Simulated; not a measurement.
# NaHfZr2F11, a composed functional: a self-consistent calculation at fixed positions

Program: an electronic-structure code (development build), plane waves with its own PAW datasets. The cell is a known structure type with other elements put in, at an estimated volume. It was generated, and needn't be a real material.

## Input

Lengths are in Å, energies in eV and positions fractional. Keys for the starting density, mixing and convergence are left out.

```yaml
crystal:
  lattice:
    - [4.547587, 3.37772, 0.0]
    - [4.547587, -3.37772, 0.0]
    - [3.437081, 0.0, -6.978924]
  atoms:
    - { symbol: Na, position: [0.0, 0.0, 0.0] }
    - { symbol: Hf, position: [0.0, 0.0, 0.5] }
    - { symbol: Zr, position: [0.50364, 0.50364, 0.76538] }
    - { symbol: Zr, position: [0.49636, 0.49636, 0.23462] }
    - { symbol: F, position: [0.5, 0.5, 0.5] }
    - { symbol: F, position: [0.3301, 0.6699, 0.0] }
    - { symbol: F, position: [0.6699, 0.3301, 0.0] }
    - { symbol: F, position: [0.2504, 0.2504, 0.3503] }
    - { symbol: F, position: [0.7496, 0.7496, 0.6497] }
    - { symbol: F, position: [0.2665, 0.2665, 0.8906] }
    - { symbol: F, position: [0.7335, 0.7335, 0.1094] }
    - { symbol: F, position: [0.2219, 0.8067, 0.6905] }
    - { symbol: F, position: [0.1933, 0.7781, 0.3095] }
    - { symbol: F, position: [0.7781, 0.1933, 0.3095] }
    - { symbol: F, position: [0.8067, 0.2219, 0.6905] }
kpoints:
  mp_grid: { grid: [4, 4, 3], shift: [0.0, 0.0, 0.5] }
magnetization:
  spin_polarized: false
scf:
  occupations: { method: methfessel_paxton, width: 0.1545 }
  lower_state_search: "off"
hamiltonian:
  pseudopotentials: { kind: paw }
  xc: { exchange: r2scan, correlation: pbe }
basis:
  ecutwfc: 500
```

## Result

- Free energy: -34537.9599 eV per cell, -2302.5307 eV per atom (its zero depends on the PAW datasets)
- Energy extrapolated to zero smearing: -34537.9603 eV per cell
- Valence electrons: 136
- k-points at the start of the run: 17
- Spin: not polarised

Electrons near each atom are the smooth valence density's integral over a sphere (radii in Å: Na 1.40, Hf 1.40, Zr 1.40, F 0.96). The spheres may overlap, only waves up to 11 Å⁻¹ are summed, and the values aren't ionic charges.

| Atom | Electrons |
|---|---|
| Na 1 | 8.41 |
| Hf 2 | 24.30 |
| Zr 3 | 10.56 |
| Zr 4 | 10.56 |
| F 5 | 6.84 |
| F 6 | 6.82 |
| F 7 | 6.82 |
| F 8 | 6.84 |
| F 9 | 6.84 |
| F 10 | 6.81 |
| F 11 | 6.81 |
| F 12 | 6.83 |
| F 13 | 6.83 |
| F 14 | 6.83 |
| F 15 | 6.83 |

Long-wave Fourier components of the smooth valence density, as its integral over the cell times exp(-iG·r), in electrons:

| h k l | d, Å | Re | Im |
|---|---|---|---|
| 0 0 1 | 6.979 | -13.8 | 0.00 |
| 0 1 0 | 5.203 | 4.69 | 0.00 |
| 1 0 0 | 5.203 | 4.69 | 0.00 |
| 0 1 1 | 4.883 | -20.9 | 0.00 |
| 1 0 1 | 4.883 | -20.9 | 0.00 |
| 1 1 1 | 4.491 | -13.5 | 0.00 |
| 1 1 0 | 4.080 | 61.2 | 0.00 |
| 0 1 -1 | 3.702 | -14.8 | 0.00 |
| 1 0 -1 | 3.702 | -14.8 | 0.00 |
| 1 1 2 | 3.533 | 9.54 | 0.00 |
| 0 0 2 | 3.490 | 11.9 | 0.00 |
| 1 -1 0 | 3.378 | 41.7 | 0.00 |
| 0 1 2 | 3.370 | 44.5 | 0.00 |
| 1 0 2 | 3.370 | 44.5 | 0.00 |

This state isn't known to be the ground state.
